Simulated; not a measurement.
# PdRb2I6, a composed functional: a self-consistent calculation at fixed positions

Program: an electronic-structure code (development build), plane waves with its own PAW datasets. The cell is a known structure type with other elements put in, at an estimated volume. It was generated, and needn't be a real material.

## Input

Lengths are in Å, energies in eV and positions fractional. Keys for the starting density, mixing and convergence are left out.

```yaml
crystal:
  lattice:
    - [0.0, 5.429276, 5.429276]
    - [5.429276, 0.0, 5.429276]
    - [5.429276, 5.429276, 0.0]
  atoms:
    - { symbol: Pd, position: [0.0, 0.0, 0.0] }
    - { symbol: Rb, position: [0.25, 0.25, 0.25] }
    - { symbol: Rb, position: [0.75, 0.75, 0.75] }
    - { symbol: I, position: [0.75, 0.25, 0.25] }
    - { symbol: I, position: [0.25, 0.75, 0.25] }
    - { symbol: I, position: [0.25, 0.75, 0.75] }
    - { symbol: I, position: [0.75, 0.25, 0.75] }
    - { symbol: I, position: [0.25, 0.25, 0.75] }
    - { symbol: I, position: [0.75, 0.75, 0.25] }
kpoints:
  mp_grid: { grid: [3, 3, 3], shift: [0.0, 0.0, 0.0] }
magnetization:
  spin_polarized: false
scf:
  occupations: { method: cold, width: 0.0713 }
  lower_state_search: "off"
hamiltonian:
  pseudopotentials: { kind: paw }
  xc: { exchange: { pbe: 0.72, b88: 0.28 }, correlation: pbe }
basis:
  ecutwfc: 420
```

## Result

- Free energy: -58640.2893 eV per cell, -6515.5877 eV per atom (its zero depends on the PAW datasets)
- Energy extrapolated to zero smearing: -58640.2858 eV per cell
- Valence electrons: 138
- k-points at the start of the run: 4
- Spin: not polarised

Electrons near each atom are the smooth valence density's integral over a sphere (radii in Å: Pd 1.40, Rb 1.40, I 1.40). The spheres may overlap, only waves up to 11 Å⁻¹ are summed, and the values aren't ionic charges.

| Atom | Electrons |
|---|---|
| Pd 1 | 17.25 |
| Rb 2 | 7.46 |
| Rb 3 | 7.46 |
| I 4 | 15.08 |
| I 5 | 15.08 |
| I 6 | 15.08 |
| I 7 | 15.08 |
| I 8 | 15.08 |
| I 9 | 15.08 |

Long-wave Fourier components of the smooth valence density, as its integral over the cell times exp(-iG·r), in electrons:

| h k l | d, Å | Re | Im |
|---|---|---|---|
| 0 0 1 | 6.269 | 16.1 | 0.00 |
| 0 1 0 | 6.269 | 16.1 | 0.00 |
| 1 0 0 | 6.269 | 16.1 | 0.00 |
| 1 1 1 | 6.269 | 16.1 | 0.00 |
| 0 1 1 | 5.429 | 30.3 | 0.00 |
| 1 0 1 | 5.429 | 30.3 | 0.00 |
| 1 1 0 | 5.429 | 30.3 | 0.00 |
| 1 2 1 | 3.839 | -0.13 | 0.00 |
| 2 1 1 | 3.839 | -0.13 | 0.00 |
| 0 1 -1 | 3.839 | -0.13 | 0.00 |
| 1 0 -1 | 3.839 | -0.13 | 0.00 |
| 1 1 2 | 3.839 | -0.13 | 0.00 |
| 1 -1 0 | 3.839 | -0.13 | 0.00 |
| 0 1 2 | 3.274 | 12.4 | 0.00 |

This state isn't known to be the ground state.
